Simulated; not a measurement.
# Nd4S8Cu4, PBE: a self-consistent calculation at fixed positions

Program: an electronic-structure code (development build), plane waves with its own PAW datasets. The cell is strained, with displaced atoms. It was generated, and needn't be a real material.

## Input

Lengths are in Å, energies in eV and positions fractional. Keys for the starting density, mixing and convergence are left out.

```yaml
crystal:
  lattice:
    - [6.722443, 0.042671, 0.054984]
    - [0.046961, 7.283932, -0.02703]
    - [-0.988209, -0.032069, 6.926543]
  atoms:
    - { symbol: Nd, position: [0.83081, 0.062281, 0.180145] }
    - { symbol: Nd, position: [0.206944, 0.542861, 0.318] }
    - { symbol: Nd, position: [0.192948, 0.93681, 0.809515] }
    - { symbol: Nd, position: [0.794264, 0.460951, 0.709165] }
    - { symbol: S, position: [0.426955, 0.616211, 0.702203] }
    - { symbol: S, position: [0.573306, 0.12016, 0.75221] }
    - { symbol: S, position: [0.589801, 0.386415, 0.281333] }
    - { symbol: S, position: [0.421336, 0.90719, 0.21184] }
    - { symbol: Cu, position: [0.43247, 0.168356, 0.444584] }
    - { symbol: Cu, position: [0.611494, 0.656321, 0.062637] }
    - { symbol: Cu, position: [0.620091, 0.850661, 0.565144] }
    - { symbol: Cu, position: [0.422938, 0.360499, 0.961284] }
    - { symbol: S, position: [0.100284, 0.241928, 0.480291] }
    - { symbol: S, position: [0.929704, 0.714697, 0.987019] }
    - { symbol: S, position: [0.936642, 0.7944, 0.506192] }
    - { symbol: S, position: [0.035463, 0.277523, 0.964097] }
kpoints:
  mp_grid: { grid: [3, 3, 3], shift: [0.5, 0.0, 0.5] }
magnetization:
  spin_polarized: false
scf:
  occupations: { method: fermi_dirac }
  lower_state_search: "off"
hamiltonian:
  pseudopotentials: { kind: paw }
  xc: pbe
basis:
  ecutwfc: 420
```

## Result

- Free energy: -63055.2368 eV per cell, -3940.9523 eV per atom (its zero depends on the PAW datasets)
- Energy extrapolated to zero smearing: -63053.9444 eV per cell
- Valence electrons: 180
- k-points at the start of the run: 14
- Spin: not polarised

Electrons near each atom are the smooth valence density's integral over a sphere (radii in Å: Nd 1.40, S 1.32, Cu 1.40). The spheres may overlap, only waves up to 11 Å⁻¹ are summed, and the values aren't ionic charges.

| Atom | Electrons |
|---|---|
| Nd 1 | 11.45 |
| Nd 2 | 11.49 |
| Nd 3 | 11.46 |
| Nd 4 | 11.56 |
| S 5 | 5.38 |
| S 6 | 5.40 |
| S 7 | 5.40 |
| S 8 | 5.29 |
| Cu 9 | 18.72 |
| Cu 10 | 18.45 |
| Cu 11 | 18.55 |
| Cu 12 | 18.36 |
| S 13 | 5.39 |
| S 14 | 5.42 |
| S 15 | 5.41 |
| S 16 | 5.41 |

Long-wave Fourier components of the smooth valence density, as its integral over the cell times exp(-iG·r), in electrons:

| h k l | d, Å | Re | Im |
|---|---|---|---|
| 0 1 0 | 7.283 | -3.11 | -0.59 |
| 0 0 1 | 6.934 | 0.72 | 0.61 |
| 1 0 0 | 6.662 | -42.2 | 7.68 |
| 1 0 -1 | 5.160 | 5.08 | 0.26 |
| 0 1 -1 | 5.041 | -18.4 | 0.19 |
| 0 1 1 | 5.003 | -27.7 | 2.71 |
| 1 1 0 | 4.945 | -16.8 | 5.41 |
| 1 -1 0 | 4.888 | 24.3 | -2.89 |
| 1 0 1 | 4.514 | -0.26 | 3.08 |
| 1 1 -1 | 4.239 | 13.3 | -7.81 |
| 1 -1 -1 | 4.181 | 9.79 | -0.15 |
| 1 1 1 | 3.842 | 45.4 | -9.95 |
| 1 -1 1 | 3.832 | 41.0 | -4.51 |
| 0 2 0 | 3.642 | -6.90 | 3.15 |

This state isn't known to be the ground state.
